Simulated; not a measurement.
# Ir4Lu4Zn4, r2SCAN: a self-consistent calculation at fixed positions

Program: an electronic-structure code (development build), plane waves with its own PAW datasets. The cell is a known structure type with other elements put in, at an estimated volume. It was generated, and needn't be a real material.

## Input

Lengths are in Å, energies in eV and positions fractional. Keys for the starting density, mixing and convergence are left out.

```yaml
crystal:
  lattice:
    - [6.543341, 0.0, 0.0]
    - [0.0, 4.068894, 0.0]
    - [0.0, 0.0, 7.317899]
  atoms:
    - { symbol: Ir, position: [0.34135, 0.25, 0.43765] }
    - { symbol: Ir, position: [0.15865, 0.75, 0.93765] }
    - { symbol: Ir, position: [0.84135, 0.25, 0.06235] }
    - { symbol: Ir, position: [0.65865, 0.75, 0.56235] }
    - { symbol: Lu, position: [0.99114, 0.25, 0.6864] }
    - { symbol: Lu, position: [0.50886, 0.75, 0.1864] }
    - { symbol: Lu, position: [0.49114, 0.25, 0.8136] }
    - { symbol: Lu, position: [0.00886, 0.75, 0.3136] }
    - { symbol: Zn, position: [0.206, 0.25, 0.1151] }
    - { symbol: Zn, position: [0.294, 0.75, 0.6151] }
    - { symbol: Zn, position: [0.706, 0.25, 0.3849] }
    - { symbol: Zn, position: [0.794, 0.75, 0.8849] }
kpoints:
  mp_grid: { grid: [3, 5, 3], shift: [0.5, 0.5, 0.5] }
magnetization:
  spin_polarized: false
scf:
  occupations: { method: fermi_dirac }
  lower_state_search: "off"
hamiltonian:
  pseudopotentials: { kind: paw }
  xc: r2scan
basis:
  ecutwfc: 500
```

## Result

- Free energy: -120079.4459 eV per cell, -10006.6205 eV per atom (its zero depends on the PAW datasets)
- Energy extrapolated to zero smearing: -120079.3463 eV per cell
- Valence electrons: 216
- k-points at the start of the run: 12
- Spin: not polarised

Electrons near each atom are the smooth valence density's integral over a sphere (radii in Å: Ir 1.40, Lu 1.40, Zn 1.40). The spheres may overlap, only waves up to 11 Å⁻¹ are summed, and the values aren't ionic charges.

| Atom | Electrons |
|---|---|
| Ir 1 | 16.27 |
| Ir 2 | 16.27 |
| Ir 3 | 16.27 |
| Ir 4 | 16.27 |
| Lu 5 | 23.00 |
| Lu 6 | 23.00 |
| Lu 7 | 23.00 |
| Lu 8 | 23.00 |
| Zn 9 | 12.09 |
| Zn 10 | 12.09 |
| Zn 11 | 12.09 |
| Zn 12 | 12.09 |

Long-wave Fourier components of the smooth valence density, as its integral over the cell times exp(-iG·r), in electrons:

| h k l | d, Å | Re | Im |
|---|---|---|---|
| 1 0 1 | 4.878 | 3.26 | 0.00 |
| 1 0 -1 | 4.878 | 3.26 | 0.00 |
| 0 0 2 | 3.659 | -15.1 | 0.00 |
| 0 1 1 | 3.556 | 27.2 | 0.00 |
| 0 1 -1 | 3.556 | -27.2 | 0.00 |
| 2 0 0 | 3.272 | 23.4 | 0.00 |
| 1 0 2 | 3.194 | -5.29 | 0.00 |
| 1 0 -2 | 3.194 | 5.29 | 0.00 |
| 1 1 1 | 3.124 | 5.96 | 0.00 |
| 1 1 -1 | 3.124 | 5.96 | 0.00 |
| 1 -1 1 | 3.124 | -5.96 | 0.00 |
| 1 -1 -1 | 3.124 | -5.96 | 0.00 |
| 2 0 1 | 2.987 | -4.93 | 0.00 |
| 2 0 -1 | 2.987 | 4.93 | 0.00 |

This state isn't known to be the ground state.
